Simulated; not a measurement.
# La2Ge4Si2Li, PBE: a self-consistent calculation at fixed positions

Program: an electronic-structure code (development build), plane waves with its own PAW datasets. The cell is strained, with displaced atoms. It was generated, and needn't be a real material.

## Input

Lengths are in Å, energies in eV and positions fractional. Keys for the starting density, mixing and convergence are left out.

```yaml
crystal:
  lattice:
    - [3.991143, -0.027613, -0.017719]
    - [2.065724, -10.120716, 0.068163]
    - [0.018677, 0.031957, -4.179888]
  atoms:
    - { symbol: La, position: [0.173452, 0.672962, 0.010956] }
    - { symbol: La, position: [0.818311, 0.328325, 0.012548] }
    - { symbol: Ge, position: [0.053609, 0.892053, 0.49722] }
    - { symbol: Ge, position: [0.951524, 0.108037, 0.498249] }
    - { symbol: Ge, position: [0.462403, 0.10896, 0.004606] }
    - { symbol: Ge, position: [0.555125, 0.889209, 0.00142] }
    - { symbol: Si, position: [0.285034, 0.430766, 0.498426] }
    - { symbol: Si, position: [0.719054, 0.571065, 0.497725] }
    - { symbol: Li, position: [0.988788, 0.004699, 0.017103] }
kpoints:
  mp_grid: { grid: [5, 2, 4], shift: [0.5, 0.0, 0.0] }
magnetization:
  spin_polarized: false
scf:
  occupations: { method: fermi_dirac }
  lower_state_search: "off"
hamiltonian:
  pseudopotentials: { kind: paw }
  xc: pbe
basis:
  ecutwfc: 420
```

## Result

- Free energy: -31157.8244 eV per cell, -3461.9805 eV per atom (its zero depends on the PAW datasets)
- Energy extrapolated to zero smearing: -31157.7822 eV per cell
- Valence electrons: 89
- k-points at the start of the run: 22
- Spin: not polarised

Electrons near each atom are the smooth valence density's integral over a sphere (radii in Å: La 1.40, Ge 1.40, Si 1.40, Li 1.40). The spheres may overlap, only waves up to 11 Å⁻¹ are summed, and the values aren't ionic charges.

| Atom | Electrons |
|---|---|
| La 1 | 8.34 |
| La 2 | 8.35 |
| Ge 3 | 13.17 |
| Ge 4 | 13.18 |
| Ge 5 | 13.21 |
| Ge 6 | 13.19 |
| Si 7 | 3.40 |
| Si 8 | 3.40 |
| Li 9 | 4.20 |

Long-wave Fourier components of the smooth valence density, as its integral over the cell times exp(-iG·r), in electrons:

| h k l | d, Å | Re | Im |
|---|---|---|---|
| 0 1 0 | 10.105 | 28.7 | 0.10 |
| 0 2 0 | 5.053 | 6.95 | -0.07 |
| 0 0 1 | 4.179 | 10.7 | -2.00 |
| 1 1 0 | 3.926 | 8.57 | 0.93 |
| 1 0 0 | 3.905 | 6.35 | 1.13 |
| 0 1 -1 | 3.883 | 0.21 | 0.41 |
| 0 1 1 | 3.841 | -0.09 | -0.31 |
| 1 2 0 | 3.455 | -4.76 | 0.04 |
| 1 -1 0 | 3.413 | -6.08 | 0.43 |
| 0 3 0 | 3.368 | -8.31 | -0.46 |
| 0 2 -1 | 3.245 | -5.13 | -0.01 |
| 0 2 1 | 3.196 | -5.16 | -0.03 |
| 1 0 1 | 2.870 | -30.5 | 1.15 |
| 1 1 1 | 2.870 | -28.3 | 0.86 |

This state isn't known to be the ground state.
